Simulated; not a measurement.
# ScOs3, r2SCAN: a self-consistent calculation at fixed positions

Program: an electronic-structure code (development build), plane waves with its own PAW datasets. The cell is a known structure type with other elements put in, then strained and with its atoms displaced. It was generated, and needn't be a real material.

## Input

Lengths are in Å, energies in eV and positions fractional. Keys for the starting density, mixing and convergence are left out.

```yaml
crystal:
  lattice:
    - [3.843427, -0.016727, -0.052263]
    - [-0.016727, 3.864855, 0.12263]
    - [-0.052263, 0.12263, 3.679596]
  atoms:
    - { symbol: Sc, position: [0.907769, 0.971413, 0.98607] }
    - { symbol: Os, position: [0.911206, 0.457215, 0.478978] }
    - { symbol: Os, position: [0.459768, 0.026368, 0.483868] }
    - { symbol: Os, position: [0.486976, 0.500393, 0.021912] }
kpoints:
  mp_grid: { grid: [5, 5, 5], shift: [0.5, 0.0, 0.5] }
magnetization:
  spin_polarized: false
scf:
  occupations: { method: fermi_dirac }
  lower_state_search: "off"
hamiltonian:
  pseudopotentials: { kind: paw }
  xc: r2scan
basis:
  ecutwfc: 500
```

## Result

- Free energy: -36330.6520 eV per cell, -9082.6630 eV per atom (its zero depends on the PAW datasets)
- Energy extrapolated to zero smearing: -36330.5901 eV per cell
- Valence electrons: 59
- k-points at the start of the run: 63
- Spin: not polarised

Electrons near each atom are the smooth valence density's integral over a sphere (radii in Å: Sc 1.40, Os 1.40). The spheres may overlap, only waves up to 11 Å⁻¹ are summed, and the values aren't ionic charges.

| Atom | Electrons |
|---|---|
| Sc 1 | 10.65 |
| Os 2 | 15.57 |
| Os 3 | 15.50 |
| Os 4 | 15.57 |

Long-wave Fourier components of the smooth valence density, as its integral over the cell times exp(-iG·r), in electrons:

| h k l | d, Å | Re | Im |
|---|---|---|---|
| 0 1 0 | 3.858 | -3.33 | -3.43 |
| 1 0 0 | 3.842 | -6.06 | 6.51 |
| 0 0 1 | 3.673 | -3.32 | -3.38 |
| 0 1 1 | 2.751 | -3.14 | 6.59 |
| 1 -1 0 | 2.733 | -1.78 | -2.76 |
| 1 1 0 | 2.713 | -1.31 | -2.04 |
| 1 0 -1 | 2.692 | -2.13 | -1.17 |
| 1 0 1 | 2.619 | -2.09 | 1.68 |
| 0 1 -1 | 2.578 | -1.89 | 2.55 |
| 1 -1 -1 | 2.264 | 23.1 | 5.86 |
| 1 1 1 | 2.210 | 18.6 | 9.24 |
| 1 1 -1 | 2.155 | 19.5 | 7.66 |
| 1 -1 1 | 2.127 | 19.7 | 6.88 |
| 0 2 0 | 1.929 | 16.9 | 2.14 |

This state isn't known to be the ground state.
